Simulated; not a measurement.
# V2Rb2Br5Cl, PBE: a self-consistent calculation at fixed positions

Program: an electronic-structure code (development build), plane waves with its own PAW datasets. The cell is a crystal's, with a point defect. It was generated, and needn't be a real material.

## Input

Lengths are in Å, energies in eV and positions fractional. Keys for the starting density, mixing and convergence are left out.

```yaml
crystal:
  lattice:
    - [7.444724, 0.027518, 0.011424]
    - [-3.69853, 6.391003, 0.007848]
    - [0.009685, 0.013274, 6.302985]
  atoms:
    - { symbol: V, position: [0.991032, 0.988108, 0.995608] }
    - { symbol: V, position: [0.030642, 0.062695, 0.536115] }
    - { symbol: Rb, position: [0.334134, 0.695599, 0.818055] }
    - { symbol: Rb, position: [0.658075, 0.352169, 0.264605] }
    - { symbol: Br, position: [0.181904, 0.307075, 0.245078] }
    - { symbol: Cl, position: [0.859849, 0.185751, 0.75301] }
    - { symbol: Br, position: [0.686429, 0.862871, 0.28431] }
    - { symbol: Br, position: [0.866018, 0.71547, 0.785022] }
    - { symbol: Br, position: [0.115671, 0.831917, 0.212356] }
    - { symbol: Br, position: [0.347131, 0.167892, 0.717158] }
kpoints:
  mp_grid: { grid: [3, 3, 3], shift: [0.5, 0.0, 0.0] }
magnetization:
  spin_polarized: false
scf:
  occupations: { method: fermi_dirac }
  lower_state_search: "off"
hamiltonian:
  pseudopotentials: { kind: paw }
  xc: pbe
basis:
  ecutwfc: 420
```

## Result

- Free energy: -27364.0135 eV per cell, -2736.4014 eV per atom (its zero depends on the PAW datasets)
- Energy extrapolated to zero smearing: -27363.7747 eV per cell
- Valence electrons: 86
- k-points at the start of the run: 14
- Spin: not polarised

Electrons near each atom are the smooth valence density's integral over a sphere (radii in Å: V 1.40, Rb 1.40, Br 1.40, Cl 1.28). The spheres may overlap, only waves up to 11 Å⁻¹ are summed, and the values aren't ionic charges.

| Atom | Electrons |
|---|---|
| V 1 | 12.45 |
| V 2 | 12.19 |
| Rb 3 | 7.44 |
| Rb 4 | 7.44 |
| Br 5 | 6.21 |
| Cl 6 | 6.26 |
| Br 7 | 6.11 |
| Br 8 | 6.30 |
| Br 9 | 6.26 |
| Br 10 | 6.17 |

Long-wave Fourier components of the smooth valence density, as its integral over the cell times exp(-iG·r), in electrons:

| h k l | d, Å | Re | Im |
|---|---|---|---|
| 1 0 0 | 6.457 | 24.2 | -1.28 |
| 1 -1 0 | 6.416 | 24.3 | -0.10 |
| 0 1 0 | 6.405 | 24.0 | -3.48 |
| 0 0 1 | 6.303 | 3.11 | 2.57 |
| 1 0 1 | 4.521 | 5.60 | 2.95 |
| 0 1 1 | 4.502 | -1.99 | 13.3 |
| 1 0 -1 | 4.500 | -1.32 | -3.55 |
| 1 -1 1 | 4.497 | -5.34 | -2.55 |
| 1 -1 -1 | 4.495 | 2.53 | -0.55 |
| 0 1 -1 | 4.483 | 1.34 | 5.39 |
| 2 -1 0 | 3.722 | 21.4 | 0.24 |
| 1 1 0 | 3.716 | 20.6 | -2.07 |
| 1 -2 0 | 3.692 | 19.3 | 6.97 |
| 2 0 0 | 3.229 | 6.58 | -0.44 |

This state isn't known to be the ground state.
